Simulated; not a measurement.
# Fe2Nb2O8, a composed functional: a self-consistent calculation at fixed positions

Program: an electronic-structure code (development build), plane waves with its own PAW datasets. The cell is disordered. It was generated, and needn't be a real material.

## Input

Lengths are in Å, energies in eV and positions fractional. Keys for the starting density, mixing and convergence are left out.

```yaml
crystal:
  lattice:
    - [4.4412, -0.420544, -0.323567]
    - [0.903089, 5.762925, -0.026538]
    - [0.03902, 0.289992, 6.264357]
  atoms:
    - { symbol: Fe, position: [0.62277, 0.685609, 0.615932] }
    - { symbol: Fe, position: [0.147076, 0.757946, 0.869684] }
    - { symbol: Nb, position: [0.786727, 0.179312, 0.675569] }
    - { symbol: Nb, position: [0.178875, 0.434119, 0.342018] }
    - { symbol: O, position: [0.650531, 0.873236, 0.942422] }
    - { symbol: O, position: [0.549418, 0.667697, 0.152678] }
    - { symbol: O, position: [0.553766, 0.026718, 0.191123] }
    - { symbol: O, position: [0.253893, 0.36327, 0.947976] }
    - { symbol: O, position: [0.363283, 0.015656, 0.450858] }
    - { symbol: O, position: [0.180101, 0.885111, 0.213] }
    - { symbol: O, position: [0.670726, 0.35229, 0.033391] }
    - { symbol: O, position: [0.041107, 0.834126, 0.484416] }
kpoints:
  mp_grid: { grid: [4, 3, 3], shift: [0.0, 0.0, 0.5] }
magnetization:
  spin_polarized: false
scf:
  occupations: { method: fermi_dirac }
  lower_state_search: "off"
hamiltonian:
  pseudopotentials: { kind: paw }
  xc: { exchange: r2scan, correlation: pbesol }
basis:
  ecutwfc: 500
```

## Result

- Free energy: -22642.7035 eV per cell, -1886.8920 eV per atom (its zero depends on the PAW datasets)
- Energy extrapolated to zero smearing: -22642.4908 eV per cell
- Valence electrons: 106
- k-points at the start of the run: 19
- Spin: not polarised

Electrons near each atom are the smooth valence density's integral over a sphere (radii in Å: Fe 1.40, Nb 1.40, O 0.95). The spheres may overlap, only waves up to 11 Å⁻¹ are summed, and the values aren't ionic charges.

| Atom | Electrons |
|---|---|
| Fe 1 | 15.08 |
| Fe 2 | 14.98 |
| Nb 3 | 10.70 |
| Nb 4 | 10.58 |
| O 5 | 5.42 |
| O 6 | 5.32 |
| O 7 | 5.25 |
| O 8 | 5.36 |
| O 9 | 5.43 |
| O 10 | 5.35 |
| O 11 | 5.29 |
| O 12 | 5.45 |

Long-wave Fourier components of the smooth valence density, as its integral over the cell times exp(-iG·r), in electrons:

| h k l | d, Å | Re | Im |
|---|---|---|---|
| 0 0 1 | 6.249 | 0.00 | 6.11 |
| 0 1 0 | 5.816 | 1.97 | 20.9 |
| 1 0 0 | 4.452 | -7.09 | -3.58 |
| 0 1 1 | 4.360 | -9.87 | 0.25 |
| 0 1 -1 | 4.162 | 6.14 | 0.53 |
| 1 0 -1 | 3.759 | 12.0 | -8.92 |
| 1 1 0 | 3.651 | 5.17 | 1.31 |
| 1 0 1 | 3.507 | -13.8 | -0.42 |
| 1 -1 0 | 3.430 | -5.40 | 3.57 |
| 1 1 -1 | 3.195 | 6.85 | -0.65 |
| 0 0 2 | 3.124 | 4.16 | -1.23 |
| 1 -1 -1 | 3.120 | -6.63 | -3.38 |
| 1 1 1 | 3.111 | 6.13 | 20.4 |
| 0 2 0 | 2.908 | -15.8 | 7.44 |

This state isn't known to be the ground state.
